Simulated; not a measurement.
# Sn4Y4Au4, r2SCAN: a self-consistent calculation at fixed positions

Program: an electronic-structure code (development build), plane waves with its own PAW datasets. The cell is a slab in vacuum. It was generated, and needn't be a real material.

## Input

Lengths are in Å, energies in eV and positions fractional. Keys for the starting density, mixing and convergence are left out.

```yaml
crystal:
  lattice:
    - [4.681302, 0.0, 0.0]
    - [0.007327, -7.547068, 0.0]
    - [0.0, 0.0, 23.60861437]
  atoms:
    - { symbol: Sn, position: [0.760634, 0.485673, 0.36003807] }
    - { symbol: Sn, position: [0.207939, 0.454664, 0.51437346] }
    - { symbol: Sn, position: [0.728041, 0.048089, 0.47034433] }
    - { symbol: Sn, position: [0.238579, 0.985789, 0.63258296] }
    - { symbol: "Y", position: [0.228804, 0.259709, 0.40550421] }
    - { symbol: "Y", position: [0.779149, 0.292033, 0.58380782] }
    - { symbol: "Y", position: [0.285111, 0.7647, 0.39779122] }
    - { symbol: "Y", position: [0.705522, 0.770315, 0.57027196] }
    - { symbol: Au, position: [0.816868, 0.063253, 0.36238494] }
    - { symbol: Au, position: [0.231673, 0.041033, 0.52459597] }
    - { symbol: Au, position: [0.724238, 0.574712, 0.48151881] }
    - { symbol: Au, position: [0.260397, 0.555701, 0.63996193] }
kpoints:
  mp_grid: { grid: [4, 3, 1], shift: [0.0, 0.0, 0.0] }
magnetization:
  spin_polarized: false
scf:
  occupations: { method: methfessel_paxton, width: 0.0916 }
  lower_state_search: "off"
hamiltonian:
  pseudopotentials: { kind: paw }
  xc: r2scan
efield:
  axis: 3
  dipole_correction: true
basis:
  ecutwfc: 500
```

## Result

- Free energy: -92249.7169 eV per cell, -7687.4764 eV per atom (its zero depends on the PAW datasets)
- Energy extrapolated to zero smearing: -92249.7142 eV per cell
- Valence electrons: 176
- k-points at the start of the run: 7
- Spin: not polarised

Electrons near each atom are the smooth valence density's integral over a sphere (radii in Å: Sn 1.40, Y 1.40, Au 1.40). The spheres may overlap, only waves up to 11 Å⁻¹ are summed, and the values aren't ionic charges.

| Atom | Electrons |
|---|---|
| Sn 1 | 12.27 |
| Sn 2 | 12.48 |
| Sn 3 | 12.46 |
| Sn 4 | 12.27 |
| Y 5 | 8.95 |
| Y 6 | 8.77 |
| Y 7 | 8.66 |
| Y 8 | 8.87 |
| Au 9 | 17.93 |
| Au 10 | 18.05 |
| Au 11 | 18.08 |
| Au 12 | 17.73 |

Long-wave Fourier components of the smooth valence density, as its integral over the cell times exp(-iG·r), in electrons:

| h k l | d, Å | Re | Im |
|---|---|---|---|
| 0 0 1 | 23.609 | -144 | -3.31 |
| 0 0 2 | 11.804 | 69.3 | 3.57 |
| 0 0 3 | 7.870 | -0.54 | -0.18 |
| 0 1 0 | 7.547 | -0.01 | -4.46 |
| 0 1 1 | 7.189 | -9.91 | -1.60 |
| 0 1 -1 | 7.189 | 8.75 | 9.58 |
| 0 1 2 | 6.359 | 12.5 | 3.43 |
| 0 1 -2 | 6.359 | -9.74 | -8.98 |
| 0 0 4 | 5.902 | -25.2 | -4.73 |
| 0 1 3 | 5.447 | -4.70 | 0.45 |
| 0 1 -3 | 5.447 | 3.39 | 2.13 |
| 0 0 5 | 4.722 | 5.97 | 8.19 |
| 1 0 0 | 4.681 | 6.19 | -1.35 |
| 0 1 4 | 4.649 | -8.63 | -6.84 |

This state isn't known to be the ground state.
